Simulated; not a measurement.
# Th2S2O2, a composed functional: a self-consistent calculation at fixed positions

Program: an electronic-structure code (development build), plane waves with its own PAW datasets. The cell is strained, with displaced atoms. It was generated, and needn't be a real material.

## Input

Lengths are in Å, energies in eV and positions fractional. Keys for the starting density, mixing and convergence are left out.

```yaml
crystal:
  lattice:
    - [4.000466, -0.019, 0.034513]
    - [-0.019, 3.952781, -0.005754]
    - [0.058831, -0.009809, 6.575668]
  atoms:
    - { symbol: Th, position: [0.268477, 0.245355, 0.202567] }
    - { symbol: Th, position: [0.759057, 0.766329, 0.795084] }
    - { symbol: S, position: [0.249216, 0.222091, 0.630661] }
    - { symbol: S, position: [0.754063, 0.740258, 0.36907] }
    - { symbol: O, position: [0.742676, 0.244596, 0.00355] }
    - { symbol: O, position: [0.245903, 0.735233, 0.018489] }
kpoints:
  mp_grid: { grid: [5, 5, 3], shift: [0.0, 0.5, 0.5] }
magnetization:
  spin_polarized: false
scf:
  occupations: { method: gaussian, width: 0.0265 }
  lower_state_search: "off"
hamiltonian:
  pseudopotentials: { kind: paw }
  xc: { exchange: r2scan, correlation: pbesol }
basis:
  ecutwfc: 500
```

## Result

- Free energy: -29492.9786 eV per cell, -4915.4964 eV per atom (its zero depends on the PAW datasets)
- Energy extrapolated to zero smearing: -29492.9786 eV per cell
- Valence electrons: 48
- k-points at the start of the run: 38
- Spin: not polarised

Electrons near each atom are the smooth valence density's integral over a sphere (radii in Å: Th 1.40, S 1.32, O 0.95). The spheres may overlap, only waves up to 11 Å⁻¹ are summed, and the values aren't ionic charges.

| Atom | Electrons |
|---|---|
| Th 1 | 8.57 |
| Th 2 | 8.48 |
| S 3 | 5.54 |
| S 4 | 5.54 |
| O 5 | 5.83 |
| O 6 | 5.82 |

Long-wave Fourier components of the smooth valence density, as its integral over the cell times exp(-iG·r), in electrons:

| h k l | d, Å | Re | Im |
|---|---|---|---|
| 0 0 1 | 6.575 | 9.58 | -0.80 |
| 1 0 0 | 4.000 | -0.34 | 0.01 |
| 0 1 0 | 3.953 | 0.93 | 0.00 |
| 1 0 1 | 3.444 | -5.15 | 0.70 |
| 0 1 -1 | 3.392 | 3.52 | -1.14 |
| 1 0 -1 | 3.391 | 4.48 | -0.79 |
| 0 1 1 | 3.383 | -4.22 | 0.79 |
| 0 0 2 | 3.287 | 1.47 | -1.43 |
| 1 -1 0 | 2.825 | 2.81 | -0.72 |
| 1 1 0 | 2.798 | -2.65 | 1.15 |
| 1 -1 1 | 2.609 | -9.80 | 1.09 |
| 1 1 1 | 2.584 | 9.40 | 0.80 |
| 1 -1 -1 | 2.582 | -8.99 | -0.08 |
| 1 1 -1 | 2.565 | 9.15 | 1.82 |

This state isn't known to be the ground state.
